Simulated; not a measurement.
# As2Li2O6, r2SCAN: a self-consistent calculation at fixed positions

Program: an electronic-structure code (development build), plane waves with its own PAW datasets. The cell matches entry 1529820 of the Crystallography Open Database, at 1.034 times its volume per atom.

## Input

Lengths are in Å, energies in eV and positions fractional. Keys for the starting density, mixing and convergence are left out.

```yaml
crystal:
  lattice:
    - [2.430699, 4.210094, 0.0]
    - [-2.430699, 4.210094, 0.0]
    - [0.0, -2.806729, 4.789276]
  atoms:
    - { symbol: As, position: [0.3386, 0.3386, 0.0158] }
    - { symbol: As, position: [0.6614, 0.6614, 0.9842] }
    - { symbol: Li, position: [0.139, 0.139, 0.417] }
    - { symbol: Li, position: [0.861, 0.861, 0.583] }
    - { symbol: O, position: [0.2987, 0.5477, 0.7821] }
    - { symbol: O, position: [0.9357, 0.2987, 0.7821] }
    - { symbol: O, position: [0.5477, 0.9357, 0.7821] }
    - { symbol: O, position: [0.7013, 0.4523, 0.2179] }
    - { symbol: O, position: [0.0643, 0.7013, 0.2179] }
    - { symbol: O, position: [0.4523, 0.0643, 0.2179] }
kpoints:
  mp_grid: { grid: [5, 5, 4], shift: [0.5, 0.5, 0.0] }
magnetization:
  spin_polarized: false
scf:
  occupations: { method: fermi_dirac }
  lower_state_search: "off"
hamiltonian:
  pseudopotentials: { kind: paw }
  xc: r2scan
basis:
  ecutwfc: 500
```

## Result

- Free energy: -13552.4273 eV per cell, -1355.2427 eV per atom (its zero depends on the PAW datasets)
- Energy extrapolated to zero smearing: -13552.4273 eV per cell
- Valence electrons: 72
- k-points at the start of the run: 51
- Spin: not polarised

Electrons near each atom are the smooth valence density's integral over a sphere (radii in Å: As 1.40, Li 1.40, O 0.95). The spheres may overlap, only waves up to 11 Å⁻¹ are summed, and the values aren't ionic charges.

| Atom | Electrons |
|---|---|
| As 1 | 16.02 |
| As 2 | 16.02 |
| Li 3 | 3.07 |
| Li 4 | 3.07 |
| O 5 | 5.81 |
| O 6 | 5.81 |
| O 7 | 5.81 |
| O 8 | 5.81 |
| O 9 | 5.81 |
| O 10 | 5.81 |

Long-wave Fourier components of the smooth valence density, as the integral over the cell of the density times exp(-iG·r), in electrons:

| h k l | d, Å | Re | Im |
|---|---|---|---|
| 0 0 1 | 4.789 | 26.7 | 0.00 |
| 1 1 -1 | 4.040 | -12.7 | 0.00 |
| 0 1 0 | 4.040 | -12.7 | 0.00 |
| 1 0 0 | 4.040 | -12.7 | 0.00 |
| 1 1 0 | 3.632 | -13.5 | 0.00 |
| 0 1 -1 | 3.632 | -13.5 | 0.00 |
| 1 0 -1 | 3.632 | -13.5 | 0.00 |
| 1 1 -2 | 2.733 | -12.9 | 0.00 |
| 0 1 1 | 2.733 | -12.9 | 0.00 |
| 1 0 1 | 2.733 | -12.9 | 0.00 |
| 1 2 -1 | 2.431 | 9.44 | 0.00 |
| 1 -1 0 | 2.431 | 9.44 | 0.00 |
| 2 1 -1 | 2.431 | 9.44 | 0.00 |
| 0 0 2 | 2.395 | -2.55 | 0.00 |

This state isn't known to be the ground state.
